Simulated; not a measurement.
# CBa, B3LYP: a self-consistent calculation at fixed positions

Program: an electronic-structure code (development build), plane waves with its own PAW datasets. The cell is a known structure type with other elements put in, at an estimated volume. It was generated, and needn't be a real material.

## Input

Lengths are in Å, energies in eV and positions fractional. Keys for the starting density, mixing and convergence are left out.

```yaml
crystal:
  lattice:
    - [0.0, 2.778047, 2.778047]
    - [2.778047, 0.0, 2.778047]
    - [2.778047, 2.778047, 0.0]
  atoms:
    - { symbol: C, position: [0.0, 0.0, 0.0] }
    - { symbol: Ba, position: [0.5, 0.5, 0.5] }
kpoints:
  mp_grid: { grid: [3, 3, 3], shift: [0, 0, 0] }
magnetization:
  spin_polarized: false
scf:
  occupations: { method: fermi_dirac, width: 0.1203 }
hamiltonian:
  pseudopotentials: { kind: paw }
  xc: b3lyp
basis:
  ecutwfc: 420
```

## Result

The hybrid ran on the mesh above. Its free energy and density were then corrected to a 6×6×6 mesh, by adding the change that a BLYP run showed between the two meshes.

- Free energy: -6213.9609 eV per cell, -3106.9805 eV per atom (its zero depends on the PAW datasets)
- Valence electrons: 14
- k-points at the start of the run: 4
- Spin: not polarised

Electrons near each atom are the smooth valence density's integral over a sphere (radii in Å: C 1.06, Ba 1.40). The spheres may overlap, only waves up to 11 Å⁻¹ are summed, and the values aren't ionic charges.

| Atom | Electrons |
|---|---|
| C 1 | 3.42 |
| Ba 2 | 7.50 |

Long-wave Fourier components of the smooth valence density, as its integral over the cell times exp(-iG·r), in electrons:

| h k l | d, Å | Re | Im |
|---|---|---|---|
| 0 1 0 | 3.208 | -1.29 | 0.00 |
| 1 0 0 | 3.208 | -1.29 | 0.00 |
| 0 0 1 | 3.208 | -1.29 | 0.00 |
| 1 1 1 | 3.208 | -1.29 | 0.00 |
| 0 1 1 | 2.778 | 5.17 | 0.00 |
| 1 0 1 | 2.778 | 5.17 | 0.00 |
| 1 1 0 | 2.778 | 5.17 | 0.00 |
| 1 -1 0 | 1.964 | 1.86 | 0.00 |
| 0 1 -1 | 1.964 | 1.86 | 0.00 |
| 1 0 -1 | 1.964 | 1.86 | 0.00 |
| 1 2 1 | 1.964 | 1.86 | 0.00 |
| 2 1 1 | 1.964 | 1.86 | 0.00 |
| 1 1 2 | 1.964 | 1.86 | 0.00 |
| 1 -1 1 | 1.675 | 0.48 | 0.00 |

This state isn't known to be the ground state.
